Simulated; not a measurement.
# Be2F2Cl2, a composed functional: a self-consistent calculation at fixed positions

Program: an electronic-structure code (development build), plane waves with its own PAW datasets. The cell is a known structure type with other elements put in, then strained and with its atoms displaced. It was generated, and needn't be a real material.

## Input

Lengths are in Å, energies in eV and positions fractional. Keys for the starting density, mixing and convergence are left out.

```yaml
crystal:
  lattice:
    - [3.653271, 0.000557, 0.001013]
    - [0.000557, 3.652922, 0.000153]
    - [0.001782, 0.000269, 6.428968]
  atoms:
    - { symbol: Be, position: [0.269879, 0.265166, 0.192572] }
    - { symbol: Be, position: [0.743461, 0.773876, 0.791583] }
    - { symbol: F, position: [0.737112, 0.275609, 0.988136] }
    - { symbol: F, position: [0.233697, 0.73137, 0.965555] }
    - { symbol: Cl, position: [0.203731, 0.228298, 0.662507] }
    - { symbol: Cl, position: [0.726772, 0.792739, 0.375443] }
kpoints:
  mp_grid: { grid: [5, 5, 3], shift: [0.0, 0.0, 0.5] }
magnetization:
  spin_polarized: false
scf:
  occupations: { method: fermi_dirac }
  lower_state_search: "off"
hamiltonian:
  pseudopotentials: { kind: paw }
  xc: { exchange: r2scan, correlation: pbesol }
basis:
  ecutwfc: 500
```

## Result

- Free energy: -3984.6033 eV per cell, -664.1005 eV per atom (its zero depends on the PAW datasets)
- Energy extrapolated to zero smearing: -3984.6033 eV per cell
- Valence electrons: 32
- k-points at the start of the run: 38
- Spin: not polarised

Electrons near each atom are the smooth valence density's integral over a sphere (radii in Å: Be 1.31, F 0.96, Cl 1.28). The spheres may overlap, only waves up to 11 Å⁻¹ are summed, and the values aren't ionic charges.

| Atom | Electrons |
|---|---|
| Be 1 | 0.76 |
| Be 2 | 0.96 |
| F 3 | 6.71 |
| F 4 | 6.71 |
| Cl 5 | 6.27 |
| Cl 6 | 6.20 |

Long-wave Fourier components of the smooth valence density, as its integral over the cell times exp(-iG·r), in electrons:

| h k l | d, Å | Re | Im |
|---|---|---|---|
| 0 0 1 | 6.429 | 6.50 | 2.94 |
| 1 0 0 | 3.653 | 0.67 | 0.16 |
| 0 1 0 | 3.653 | 0.19 | -0.08 |
| 0 0 2 | 3.215 | 8.63 | 3.59 |
| 1 0 1 | 3.177 | 5.99 | 0.89 |
| 0 1 1 | 3.176 | 1.99 | -1.08 |
| 0 1 -1 | 3.176 | -7.10 | -0.32 |
| 1 0 -1 | 3.175 | -6.19 | -2.14 |
| 1 1 0 | 2.583 | 4.61 | -0.01 |
| 1 -1 0 | 2.583 | -4.59 | 0.36 |
| 1 0 2 | 2.414 | -3.37 | 0.56 |
| 0 1 2 | 2.413 | -7.18 | 0.68 |
| 0 1 -2 | 2.413 | 4.26 | 0.68 |
| 1 0 -2 | 2.413 | 2.86 | 2.18 |

This state isn't known to be the ground state.
